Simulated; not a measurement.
# Sr2Mg2RbCaH3, PBE: a self-consistent calculation at fixed positions

Program: an electronic-structure code (development build), plane waves with its own PAW datasets. The cell is a stack of two films. It was generated, and needn't be a real material.

## Input

Lengths are in Å, energies in eV and positions fractional. Keys for the starting density, mixing and convergence are left out.

```yaml
crystal:
  lattice:
    - [4.235487, -0.061385, 0.064058]
    - [0.073137, -5.128734, -0.100511]
    - [0.153719, 0.202435, 10.349231]
  atoms:
    - { symbol: Sr, position: [0.722265, 0.548244, 0.132238] }
    - { symbol: Sr, position: [0.686497, 0.028304, 0.414132] }
    - { symbol: Mg, position: [0.236366, 0.031941, 0.15] }
    - { symbol: Mg, position: [0.201168, 0.52355, 0.417184] }
    - { symbol: Rb, position: [0.432805, 0.23313, 0.876548] }
    - { symbol: Ca, position: [0.980757, 0.736527, 0.658008] }
    - { symbol: H, position: [0.979562, 0.717169, 0.883195] }
    - { symbol: H, position: [0.973111, 0.201368, 0.666502] }
    - { symbol: H, position: [0.483539, 0.677898, 0.657555] }
kpoints:
  mp_grid: { grid: [4, 4, 2], shift: [0.5, 0.0, 0.5] }
magnetization:
  spin_polarized: false
scf:
  occupations: { method: gaussian, width: 0.0158 }
  lower_state_search: "off"
hamiltonian:
  pseudopotentials: { kind: paw }
  xc: pbe
basis:
  ecutwfc: 420
```

## Result

- Free energy: -16066.6750 eV per cell, -1785.1861 eV per atom (its zero depends on the PAW datasets)
- Energy extrapolated to zero smearing: -16066.6742 eV per cell
- Valence electrons: 62
- k-points at the start of the run: 16
- Spin: not polarised

Electrons near each atom are the smooth valence density's integral over a sphere (radii in Å: Sr 1.40, Mg 1.40, Rb 1.40, Ca 1.40, H 0.66). The spheres may overlap, only waves up to 11 Å⁻¹ are summed, and the values aren't ionic charges.

| Atom | Electrons |
|---|---|
| Sr 1 | 8.06 |
| Sr 2 | 8.07 |
| Mg 3 | 8.93 |
| Mg 4 | 8.94 |
| Rb 5 | 7.48 |
| Ca 6 | 8.50 |
| H 7 | 0.59 |
| H 8 | 0.60 |
| H 9 | 0.65 |

Long-wave Fourier components of the smooth valence density, as its integral over the cell times exp(-iG·r), in electrons:

| h k l | d, Å | Re | Im |
|---|---|---|---|
| 0 0 1 | 10.340 | -3.90 | -8.10 |
| 0 0 2 | 5.170 | 0.57 | -2.90 |
| 0 1 0 | 5.124 | -0.14 | 2.63 |
| 0 1 -1 | 4.666 | 5.08 | -5.92 |
| 0 1 1 | 4.520 | 0.46 | -8.85 |
| 1 0 0 | 4.233 | 2.29 | -5.05 |
| 1 0 1 | 3.960 | -9.14 | 2.17 |
| 1 0 -1 | 3.876 | -4.63 | -3.79 |
| 0 1 -2 | 3.714 | -13.1 | 0.45 |
| 0 1 2 | 3.569 | 7.13 | -4.63 |
| 0 0 3 | 3.446 | -7.34 | -13.2 |
| 1 0 2 | 3.326 | 0.17 | -8.15 |
| 1 1 0 | 3.312 | -6.77 | 9.20 |
| 1 0 -2 | 3.227 | -4.66 | 8.31 |

This state isn't known to be the ground state.
